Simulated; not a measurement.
# Ho2Si4Mn4, r2SCAN: a self-consistent calculation at fixed positions

Program: an electronic-structure code (development build), plane waves with its own PAW datasets. The cell is strained, with displaced atoms. It was generated, and needn't be a real material.

## Input

Lengths are in Å, energies in eV and positions fractional. Keys for the starting density, mixing and convergence are left out.

```yaml
crystal:
  lattice:
    - [-0.2032, 7.605688, -0.137471]
    - [3.944886, -0.1016, 0.079305]
    - [1.815903, 1.942269, -5.139151]
  atoms:
    - { symbol: Ho, position: [0.008966, 5.7e-05, 0.009776] }
    - { symbol: Ho, position: [0.506523, 0.973211, 0.952844] }
    - { symbol: Si, position: [0.183007, 0.378815, 0.277753] }
    - { symbol: Si, position: [0.677747, 0.348828, 0.294194] }
    - { symbol: Si, position: [0.269644, 0.609428, 0.742263] }
    - { symbol: Si, position: [0.819777, 0.659294, 0.708768] }
    - { symbol: Mn, position: [0.371944, 0.309419, 0.512059] }
    - { symbol: Mn, position: [0.872603, 0.26079, 0.489203] }
    - { symbol: Mn, position: [0.134647, 0.710805, 0.491634] }
    - { symbol: Mn, position: [0.594629, 0.717559, 0.493095] }
kpoints:
  mp_grid: { grid: [3, 5, 4], shift: [0.0, 0.0, 0.0] }
magnetization:
  spin_polarized: false
scf:
  occupations: { method: fermi_dirac, width: 0.0352 }
  lower_state_search: standard
hamiltonian:
  pseudopotentials: { kind: paw }
  xc: r2scan
basis:
  ecutwfc: 500
```

## Result

- Free energy: -40827.6208 eV per cell, -4082.7621 eV per atom (its zero depends on the PAW datasets)
- Energy extrapolated to zero smearing: -40827.5305 eV per cell
- Valence electrons: 118
- k-points at the start of the run: 31
- Spin: not polarised

Electrons near each atom are the smooth valence density's integral over a sphere (radii in Å: Ho 1.40, Si 1.40, Mn 1.40). The spheres may overlap, only waves up to 11 Å⁻¹ are summed, and the values aren't ionic charges.

| Atom | Electrons |
|---|---|
| Ho 1 | 18.96 |
| Ho 2 | 18.92 |
| Si 3 | 4.23 |
| Si 4 | 4.18 |
| Si 5 | 4.50 |
| Si 6 | 3.84 |
| Mn 7 | 15.46 |
| Mn 8 | 15.26 |
| Mn 9 | 15.51 |
| Mn 10 | 15.23 |

Long-wave Fourier components of the smooth valence density, as the integral over the cell of the density times exp(-iG·r), in electrons:

| h k l | d, Å | Re | Im |
|---|---|---|---|
| 1 0 0 | 7.046 | -1.37 | -3.31 |
| 1 0 1 | 5.176 | 3.81 | -5.26 |
| 0 0 1 | 5.139 | -20.2 | 2.97 |
| 0 1 0 | 3.727 | 15.5 | 2.79 |
| 0 1 1 | 3.630 | 36.0 | 5.76 |
| 2 0 1 | 3.602 | 23.1 | -0.77 |
| 1 0 -1 | 3.565 | 1.42 | 7.45 |
| 1 -1 0 | 3.550 | -0.12 | 8.23 |
| 2 0 0 | 3.523 | 27.2 | -2.94 |
| 1 1 1 | 3.368 | -5.44 | -9.99 |
| 1 -1 -1 | 3.102 | 0.94 | 0.09 |
| 1 1 0 | 3.087 | 4.52 | -0.81 |
| 2 -1 0 | 2.807 | -9.51 | -7.21 |
| 1 0 2 | 2.771 | -1.70 | -8.86 |

This state isn't known to be the ground state. Spin polarisation was switched off, and a magnetic state may lie much lower.
